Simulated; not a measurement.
# ZnCN2, PBE: a self-consistent calculation at fixed positions

Program: an electronic-structure code (development build), plane waves with its own PAW datasets. The cell is a known structure type with other elements put in, then strained and with its atoms displaced. It was generated, and needn't be a real material.

## Input

Lengths are in Å, energies in eV and positions fractional. Keys for the starting density, mixing and convergence are left out.

```yaml
crystal:
  lattice:
    - [3.39222, -0.022989, -0.03078]
    - [-1.716019, 2.976028, -0.043687]
    - [-1.746578, 0.902531, 4.74132]
  atoms:
    - { symbol: Zn, position: [0.037876, 0.036751, 0.001327] }
    - { symbol: C, position: [0.502306, 0.469481, 0.490772] }
    - { symbol: "N", position: [0.585077, 0.39798, 0.765903] }
    - { symbol: "N", position: [0.421926, 0.578791, 0.249911] }
kpoints:
  mp_grid: { grid: [6, 6, 4], shift: [0.5, 0.0, 0.0] }
magnetization:
  spin_polarized: false
scf:
  occupations: { method: gaussian, width: 0.0384 }
  lower_state_search: "off"
hamiltonian:
  pseudopotentials: { kind: paw }
  xc: pbe
basis:
  ecutwfc: 420
```

## Result

- Free energy: -4337.2677 eV per cell, -1084.3169 eV per atom (its zero depends on the PAW datasets)
- Energy extrapolated to zero smearing: -4337.2677 eV per cell
- Valence electrons: 26
- k-points at the start of the run: 72
- Spin: not polarised

Electrons near each atom are the smooth valence density's integral over a sphere (radii in Å: Zn 1.40, C 1.06, N 1.02). The spheres may overlap, only waves up to 11 Å⁻¹ are summed, and the values aren't ionic charges.

| Atom | Electrons |
|---|---|
| Zn 1 | 11.06 |
| C 2 | 5.26 |
| N 3 | 5.17 |
| N 4 | 5.49 |

Long-wave Fourier components of the smooth valence density, as the integral over the cell of the density times exp(-iG·r), in electrons:

| h k l | d, Å | Re | Im |
|---|---|---|---|
| 0 0 1 | 4.742 | 7.53 | -0.21 |
| 0 1 0 | 2.924 | 0.32 | -2.70 |
| 1 -1 -1 | 2.897 | 0.49 | 0.83 |
| 1 0 0 | 2.845 | 0.16 | -1.79 |
| 1 0 -1 | 2.741 | 12.5 | -1.92 |
| 1 -1 0 | 2.738 | 12.8 | -0.68 |
| 0 1 1 | 2.696 | 12.6 | -1.31 |
| 0 0 2 | 2.371 | 3.43 | 0.67 |
| 0 1 -1 | 2.323 | 5.53 | -1.86 |
| 1 -1 -2 | 2.271 | 5.64 | -0.45 |
| 1 0 1 | 2.220 | 5.57 | -1.38 |
| 1 0 -2 | 2.078 | 9.32 | -0.92 |
| 1 -1 1 | 2.056 | 9.28 | -0.58 |
| 0 1 2 | 2.012 | 8.94 | -2.12 |

This state isn't known to be the ground state.
